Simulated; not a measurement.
# Eu2N2, PBE: a self-consistent calculation at fixed positions

Program: an electronic-structure code (development build), plane waves with its own PAW datasets. The cell is a known structure type with other elements put in, at an estimated volume. It was generated, and needn't be a real material.

## Input

Lengths are in Å, energies in eV and positions fractional. Keys for the starting density, mixing and convergence are left out.

```yaml
crystal:
  lattice:
    - [2.46293277, 2.46293277, 0.0]
    - [-2.46293277, 2.46293277, 0.0]
    - [0.0, 0.0, 4.92586554]
  atoms:
    - { symbol: Eu, position: [0.0, 0.0, 0.0], spin: 6.0 }
    - { symbol: Eu, position: [0.5, 0.5, 0.5], spin: 6.0 }
    - { symbol: "N", position: [0.0, 0.0, 0.5] }
    - { symbol: "N", position: [0.5, 0.5, 0.0] }
kpoints:
  mp_grid: { grid: [5, 5, 4], shift: [0.5, 0.5, 0.5] }
magnetization:
  spin_polarized: true
scf:
  occupations: { method: gaussian, width: 0.0239 }
hamiltonian:
  pseudopotentials: { kind: paw }
  xc: pbe
basis:
  ecutwfc: 420
```

## Result

- Free energy: -18304.6882 eV per cell, -4576.1720 eV per atom (its zero depends on the PAW datasets)
- Energy extrapolated to zero smearing: -18304.6863 eV per cell
- Valence electrons: 44
- k-points at the start of the run: 12
- Spin: collinear
- Total spin moment of the cell: about 12.0 μB

Electrons near each atom are the smooth valence density's integral over a sphere (radii in Å: Eu 1.40, N 1.02). The spheres may overlap, only waves up to 11 Å⁻¹ are summed, and the values aren't ionic charges. The spin moments are the program's own, from other spheres that don't overlap.

| Atom | Electrons | Spin moment, μB |
|---|---|---|
| Eu 1 | 14.93 | 6.10 |
| Eu 2 | 14.93 | 6.10 |
| N 3 | 4.80 | -0.38 |
| N 4 | 4.80 | -0.38 |

Long-wave Fourier components of the smooth valence density, as its integral over the cell times exp(-iG·r), in electrons:

| h k l | d, Å | Re | Im |
|---|---|---|---|
| 0 1 1 | 2.844 | 11.7 | 0.00 |
| 0 1 -1 | 2.844 | 11.7 | 0.00 |
| 1 0 1 | 2.844 | 11.7 | 0.00 |
| 1 0 -1 | 2.844 | 11.7 | 0.00 |
| 0 0 2 | 2.463 | 21.5 | 0.00 |
| 1 1 0 | 2.463 | 21.5 | 0.00 |
| 1 -1 0 | 2.463 | 21.5 | 0.00 |
| 0 2 0 | 1.742 | 12.0 | 0.00 |
| 1 1 2 | 1.742 | 12.0 | 0.00 |
| 1 1 -2 | 1.742 | 12.0 | 0.00 |
| 1 -1 2 | 1.742 | 12.0 | 0.00 |
| 1 -1 -2 | 1.742 | 12.0 | 0.00 |
| 2 0 0 | 1.742 | 12.0 | 0.00 |
| 0 1 3 | 1.485 | 4.29 | 0.00 |

This state isn't known to be the ground state.
